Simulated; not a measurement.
# La2Li2N4, r2SCAN: a self-consistent calculation at fixed positions

Program: an electronic-structure code (development build), plane waves with its own PAW datasets. The cell is a known structure type with other elements put in, then strained and with its atoms displaced. It was generated, and needn't be a real material.

## Input

Lengths are in Å, energies in eV and positions fractional. Keys for the starting density, mixing and convergence are left out.

```yaml
crystal:
  lattice:
    - [3.932674, -0.004503, -0.020186]
    - [-0.004134, 3.588363, 0.017639]
    - [-0.038679, 0.036819, 7.450605]
  atoms:
    - { symbol: La, position: [0.089239, 0.99278, 0.852412] }
    - { symbol: La, position: [0.589576, 0.515733, 0.150126] }
    - { symbol: Li, position: [0.091032, 0.000171, 0.402502] }
    - { symbol: Li, position: [0.575679, 0.49434, 0.589772] }
    - { symbol: "N", position: [0.582004, 0.998018, 0.468602] }
    - { symbol: "N", position: [0.083836, 0.506015, 0.53002] }
    - { symbol: "N", position: [0.117933, 0.988077, 0.158212] }
    - { symbol: "N", position: [0.620301, 0.495068, 0.839651] }
kpoints:
  mp_grid: { grid: [5, 5, 3], shift: [0.0, 0.5, 0.0] }
magnetization:
  spin_polarized: false
scf:
  occupations: { method: fermi_dirac }
  lower_state_search: "off"
hamiltonian:
  pseudopotentials: { kind: paw }
  xc: r2scan
basis:
  ecutwfc: 500
```

## Result

- Free energy: -14480.5198 eV per cell, -1810.0650 eV per atom (its zero depends on the PAW datasets)
- Energy extrapolated to zero smearing: -14480.4396 eV per cell
- Valence electrons: 48
- k-points at the start of the run: 38
- Spin: not polarised

Electrons near each atom are the smooth valence density's integral over a sphere (radii in Å: La 1.40, Li 1.40, N 1.02). The spheres may overlap, only waves up to 11 Å⁻¹ are summed, and the values aren't ionic charges.

| Atom | Electrons |
|---|---|
| La 1 | 8.34 |
| La 2 | 8.33 |
| Li 3 | 4.13 |
| Li 4 | 4.10 |
| N 5 | 4.44 |
| N 6 | 4.43 |
| N 7 | 4.85 |
| N 8 | 4.82 |

Long-wave Fourier components of the smooth valence density, as its integral over the cell times exp(-iG·r), in electrons:

| h k l | d, Å | Re | Im |
|---|---|---|---|
| 0 0 1 | 7.450 | 2.13 | -0.20 |
| 1 0 0 | 3.933 | -0.08 | -0.17 |
| 0 0 2 | 3.725 | 2.22 | 0.15 |
| 0 1 0 | 3.588 | 0.03 | 1.06 |
| 1 0 -1 | 3.493 | 0.89 | -1.18 |
| 1 0 1 | 3.463 | -0.38 | 1.36 |
| 0 1 1 | 3.245 | 0.73 | -2.21 |
| 0 1 -1 | 3.220 | -0.39 | 2.98 |
| 1 0 -2 | 2.718 | 0.05 | -2.16 |
| 1 0 2 | 2.691 | -0.17 | 1.83 |
| 1 -1 0 | 2.654 | 7.72 | -6.76 |
| 1 1 0 | 2.648 | 8.11 | -6.28 |
| 0 1 2 | 2.597 | 0.41 | 5.60 |
| 0 1 -2 | 2.572 | -0.43 | -5.66 |

This state isn't known to be the ground state.
